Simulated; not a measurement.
# O8As2Dy2, PBE: a self-consistent calculation at fixed positions

Program: an electronic-structure code (development build), plane waves with its own PAW datasets. The cell is a slab in vacuum. It was generated, and needn't be a real material.

## Input

Lengths are in Å, energies in eV and positions fractional. Keys for the starting density, mixing and convergence are left out.

```yaml
crystal:
  lattice:
    - [6.034484, 0.0, 0.0]
    - [2.682484, 5.408146, 0.0]
    - [0.0, 0.0, 16.343822]
  atoms:
    - { symbol: O, position: [0.707916, 0.469414, 0.029713] }
    - { symbol: O, position: [0.689636, 0.989721, 0.072589] }
    - { symbol: O, position: [0.0084, 0.828302, 0.240725] }
    - { symbol: O, position: [0.541118, 0.799845, 0.18712] }
    - { symbol: O, position: [0.194672, 0.151211, 0.078182] }
    - { symbol: O, position: [0.889932, 0.322473, 0.227946] }
    - { symbol: O, position: [0.349353, 0.354508, 0.183576] }
    - { symbol: O, position: [0.185938, 0.626039, 0.024736] }
    - { symbol: As, position: [0.934086, 0.078579, 0.292101] }
    - { symbol: As, position: [0.416219, 0.054293, 0.135171] }
    - { symbol: Dy, position: [0.442481, 0.560697, 0.294905] }
    - { symbol: Dy, position: [0.956405, 0.572563, 0.132152] }
kpoints:
  mp_grid: { grid: [4, 4, 1], shift: [0.0, 0.0, 0.0] }
magnetization:
  spin_polarized: false
scf:
  occupations: { method: fermi_dirac }
  lower_state_search: "off"
hamiltonian:
  pseudopotentials: { kind: paw }
  xc: pbe
basis:
  ecutwfc: 420
```

## Result

- Free energy: -35445.9206 eV per cell, -2953.8267 eV per atom (its zero depends on the PAW datasets)
- Energy extrapolated to zero smearing: -35445.0550 eV per cell
- Valence electrons: 118
- k-points at the start of the run: 10
- Spin: not polarised

Electrons near each atom are the smooth valence density's integral over a sphere (radii in Å: O 0.95, As 1.40, Dy 1.40). The spheres may overlap, only waves up to 11 Å⁻¹ are summed, and the values aren't ionic charges.

| Atom | Electrons |
|---|---|
| O 1 | 5.15 |
| O 2 | 5.50 |
| O 3 | 5.83 |
| O 4 | 5.84 |
| O 5 | 5.92 |
| O 6 | 5.70 |
| O 7 | 5.67 |
| O 8 | 5.19 |
| As 9 | 15.51 |
| As 10 | 17.05 |
| Dy 11 | 17.79 |
| Dy 12 | 17.79 |

Long-wave Fourier components of the smooth valence density, as its integral over the cell times exp(-iG·r), in electrons:

| h k l | d, Å | Re | Im |
|---|---|---|---|
| 0 0 1 | 16.344 | 42.3 | -88.5 |
| 0 0 2 | 8.172 | -32.6 | -39.3 |
| 0 0 3 | 5.448 | -4.49 | 1.25 |
| 0 1 0 | 5.408 | -9.03 | 2.53 |
| 1 0 0 | 5.406 | 3.08 | -2.19 |
| 0 1 1 | 5.134 | -1.69 | 5.89 |
| 0 1 -1 | 5.134 | -4.50 | -3.85 |
| 1 0 1 | 5.133 | 1.07 | -3.39 |
| 1 0 -1 | 5.133 | 4.36 | 0.41 |
| 1 1 0 | 5.129 | -0.69 | -0.05 |
| 1 1 1 | 4.894 | -29.2 | -3.60 |
| 1 1 -1 | 4.894 | -27.4 | 6.37 |
| 0 1 2 | 4.510 | 0.48 | -2.05 |
| 0 1 -2 | 4.510 | 0.73 | 1.06 |

This state isn't known to be the ground state.
